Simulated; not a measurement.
# Ag2K4W8, a composed functional: a self-consistent calculation at fixed positions

Program: an electronic-structure code (development build), plane waves with its own PAW datasets. The cell is disordered. It was generated, and needn't be a real material.

## Input

Lengths are in Å, energies in eV and positions fractional. Keys for the starting density, mixing and convergence are left out.

```yaml
crystal:
  lattice:
    - [6.681786, -1.078919, -1.028242]
    - [-0.936878, 7.08424, 1.487974]
    - [-0.874115, 0.428338, 6.870579]
  atoms:
    - { symbol: Ag, position: [0.994763, 0.7657, 0.587225] }
    - { symbol: Ag, position: [0.647915, 0.263345, 0.762282] }
    - { symbol: K, position: [0.98282, 0.106592, 0.028172] }
    - { symbol: K, position: [0.325476, 0.091893, 0.447679] }
    - { symbol: K, position: [0.931584, 0.38975, 0.524717] }
    - { symbol: K, position: [0.501131, 0.877582, 0.981708] }
    - { symbol: W, position: [0.289882, 0.256846, 0.77863] }
    - { symbol: W, position: [0.573103, 0.656608, 0.409396] }
    - { symbol: W, position: [0.804343, 0.028535, 0.383978] }
    - { symbol: W, position: [0.735386, 0.682075, 0.823203] }
    - { symbol: W, position: [0.38457, 0.444394, 0.11313] }
    - { symbol: W, position: [0.14668, 0.635319, 0.199185] }
    - { symbol: W, position: [0.330555, 0.653335, 0.655083] }
    - { symbol: W, position: [0.738, 0.353917, 0.111737] }
kpoints:
  mp_grid: { grid: [3, 3, 3], shift: [0.0, 0.5, 0.5] }
magnetization:
  spin_polarized: false
scf:
  occupations: { method: gaussian, width: 0.0321 }
  lower_state_search: "off"
hamiltonian:
  pseudopotentials: { kind: paw }
  xc: { exchange: slater, correlation: pbe }
basis:
  ecutwfc: 420
```

## Result

- Free energy: -101031.9511 eV per cell, -7216.5679 eV per atom (its zero depends on the PAW datasets)
- Energy extrapolated to zero smearing: -101031.9467 eV per cell
- Valence electrons: 186
- k-points at the start of the run: 14
- Spin: not polarised

Electrons near each atom are the smooth valence density's integral over a sphere (radii in Å: Ag 1.40, K 1.40, W 1.40). The spheres may overlap, only waves up to 11 Å⁻¹ are summed, and the values aren't ionic charges.

| Atom | Electrons |
|---|---|
| Ag 1 | 18.41 |
| Ag 2 | 18.34 |
| K 3 | 8.09 |
| K 4 | 8.04 |
| K 5 | 8.27 |
| K 6 | 8.16 |
| W 7 | 12.27 |
| W 8 | 12.37 |
| W 9 | 12.31 |
| W 10 | 12.27 |
| W 11 | 12.33 |
| W 12 | 12.10 |
| W 13 | 12.43 |
| W 14 | 12.43 |

Long-wave Fourier components of the smooth valence density, as its integral over the cell times exp(-iG·r), in electrons:

| h k l | d, Å | Re | Im |
|---|---|---|---|
| 0 1 0 | 6.789 | -21.8 | 3.54 |
| 0 0 1 | 6.511 | -9.33 | 15.3 |
| 1 0 0 | 6.360 | -9.01 | 12.5 |
| 1 -1 0 | 5.358 | 2.54 | -4.12 |
| 0 1 1 | 5.284 | -4.48 | -21.9 |
| 1 0 -1 | 5.132 | -11.8 | 7.78 |
| 1 -1 -1 | 5.089 | -21.9 | 0.22 |
| 0 1 -1 | 4.274 | -10.6 | -21.0 |
| 1 1 0 | 4.152 | 19.0 | 17.1 |
| 1 0 1 | 4.130 | -17.8 | -5.05 |
| 1 -1 1 | 3.575 | 20.4 | 8.23 |
| 1 1 -1 | 3.520 | 7.41 | 1.68 |
| 1 1 1 | 3.482 | -0.62 | -13.6 |
| 1 -2 -1 | 3.478 | -13.1 | 22.7 |

This state isn't known to be the ground state.
